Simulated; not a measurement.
# CaSO, r2SCAN: a self-consistent calculation at fixed positions

Program: an electronic-structure code (development build), plane waves with its own PAW datasets. The system is an isolated atom, molecule or cluster in a periodic box.

## Input

Lengths are in Å, energies in eV and positions fractional. Keys for the starting density, mixing and convergence are left out.

```yaml
crystal:
  lattice:
    - [11.863085, 0.0, 0.0]
    - [0.0, 8.796576, 0.0]
    - [0.0, 0.0, 8.833453]
  atoms:
    - { symbol: Ca, position: [0.351304731, 0.487954291, 0.51920231] }
    - { symbol: S, position: [0.648695269, 0.526229555, 0.471792588] }
    - { symbol: O, position: [0.544633302, 0.473770445, 0.528207412] }
kpoints:
  mp_grid: { grid: [1, 1, 1], shift: [0.0, 0.0, 0.0] }
magnetization:
  spin_polarized: false
scf:
  occupations: { method: fermi_dirac }
  lower_state_search: "off"
hamiltonian:
  pseudopotentials: { kind: paw }
  xc: r2scan
basis:
  ecutwfc: 500
```

## Result

- Free energy: -3291.9608 eV per cell, -1097.3203 eV per atom (its zero depends on the PAW datasets)
- Energy extrapolated to zero smearing: -3291.7728 eV per cell
- Valence electrons: 22
- k-points at the start of the run: 1
- Spin: not polarised

Electrons near each atom are the smooth valence density's integral over a sphere (radii in Å: Ca 1.40, S 1.32, O 0.95). The spheres may overlap, only waves up to 11 Å⁻¹ are summed, and the values aren't ionic charges.

| Atom | Electrons |
|---|---|
| Ca 1 | 8.27 |
| S 2 | 6.57 |
| O 3 | 6.02 |

Long-wave Fourier components of the smooth valence density, as its integral over the cell times exp(-iG·r), in electrons:

| h k l | d, Å | Re | Im |
|---|---|---|---|
| 1 0 0 | 11.863 | -14.6 | -0.97 |
| 0 0 1 | 8.834 | -19.9 | 1.12 |
| 0 1 0 | 8.797 | -20.0 | -0.72 |
| 1 0 1 | 7.085 | 14.7 | -0.08 |
| 1 0 -1 | 7.085 | 12.1 | 1.95 |
| 1 1 0 | 7.066 | 12.5 | 1.71 |
| 1 -1 0 | 7.066 | 14.4 | 0.18 |
| 0 1 1 | 6.233 | 18.7 | -0.37 |
| 0 1 -1 | 6.233 | 17.9 | 1.83 |
| 2 0 0 | 5.931 | 0.93 | -0.15 |
| 1 1 1 | 5.518 | -13.1 | -0.67 |
| 1 1 -1 | 5.518 | -10.2 | -2.84 |
| 1 -1 1 | 5.518 | -14.1 | 0.67 |
| 1 -1 -1 | 5.518 | -12.4 | -1.14 |

This state isn't known to be the ground state.
